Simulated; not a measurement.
# O4Os2Ni2, r2SCAN +U: a self-consistent calculation at fixed positions

Program: an electronic-structure code (development build), plane waves with its own PAW datasets. The cell is a known structure type with other elements put in, at an estimated volume. It was generated, and needn't be a real material.

## Input

Lengths are in Å, energies in eV and positions fractional. Keys for the starting density, mixing and convergence are left out.

```yaml
crystal:
  lattice:
    - [2.37786885, 4.11858657, 0.0]
    - [-2.37786885, 4.11858657, 0.0]
    - [-2.37786885, 1.37285919, 4.08644095]
  atoms:
    - { symbol: O, position: [0.5, 0.5, 0.0] }
    - { symbol: O, position: [0.0, 0.5, 0.0] }
    - { symbol: O, position: [0.5, 0.0, 0.0] }
    - { symbol: O, position: [0.5, 0.0, 0.5] }
    - { symbol: Os, position: [0.123, 0.754, 0.369], spin: 2.0 }
    - { symbol: Os, position: [0.877, 0.246, 0.631], spin: -2.0 }
    - { symbol: Ni, position: [0.381, 0.238, 0.143], spin: 2.0 }
    - { symbol: Ni, position: [0.619, 0.762, 0.857], spin: -2.0 }
kpoints:
  mp_grid: { grid: [5, 5, 5], shift: [0.0, 0.0, 0.0] }
magnetization:
  spin_polarized: true
scf:
  occupations: { method: fermi_dirac, width: 0.0163 }
hamiltonian:
  pseudopotentials: { kind: paw }
  xc: r2scan
  hubbard:
    projectors: all-electron-ortho-atomic
    sites:
      - { species: Ni, l: d, u_eff: 1.23 }
      - { species: Os, l: d, u_eff: 1.21 }
basis:
  ecutwfc: 500
```

## Result

- Free energy: -36726.1281 eV per cell, -4590.7660 eV per atom (its zero depends on the PAW datasets)
- Energy extrapolated to zero smearing: -36726.1270 eV per cell
- Valence electrons: 92
- k-points at the start of the run: 63 (the crystal's symmetry wasn't imposed)
- Spin: collinear
- Total spin moment of the cell: about 6.7 μB

Electrons near each atom are the smooth valence density's integral over a sphere (radii in Å: O 0.95, Os 1.40, Ni 1.38). The spheres may overlap, only waves up to 11 Å⁻¹ are summed, and the values aren't ionic charges. The spin moments are the program's own, from other spheres that don't overlap.

| Atom | Electrons | Spin moment, μB |
|---|---|---|
| O 1 | 6.40 | 0.09 |
| O 2 | 6.40 | 0.09 |
| O 3 | 6.40 | 0.09 |
| O 4 | 6.56 | 0.12 |
| Os 5 | 14.37 | 2.68 |
| Os 6 | 14.38 | 2.64 |
| Ni 7 | 24.05 | 0.55 |
| Ni 8 | 24.04 | -0.28 |

Long-wave Fourier components of the smooth valence density, as its integral over the cell times exp(-iG·r), in electrons:

| h k l | d, Å | Re | Im |
|---|---|---|---|
| 0 0 1 | 4.086 | 13.3 | 0.00 |
| 0 1 1 | 3.904 | -15.7 | 0.00 |
| 1 0 0 | 3.904 | -15.7 | 0.00 |
| 1 1 0 | 3.904 | -15.7 | 0.00 |
| 0 1 0 | 3.419 | 2.62 | 0.00 |
| 1 0 -1 | 3.419 | 2.62 | 0.00 |
| 1 1 1 | 3.419 | 2.62 | 0.00 |
| 1 1 -1 | 2.459 | -38.2 | 0.00 |
| 0 1 2 | 2.459 | -38.2 | 0.00 |
| 1 0 1 | 2.459 | -38.2 | 0.00 |
| 1 -1 -1 | 2.378 | 37.3 | 0.00 |
| 1 2 1 | 2.378 | 37.3 | 0.00 |
| 2 1 0 | 2.378 | 37.3 | 0.00 |
| 0 1 -1 | 2.107 | 2.99 | 0.00 |

This state isn't known to be the ground state.
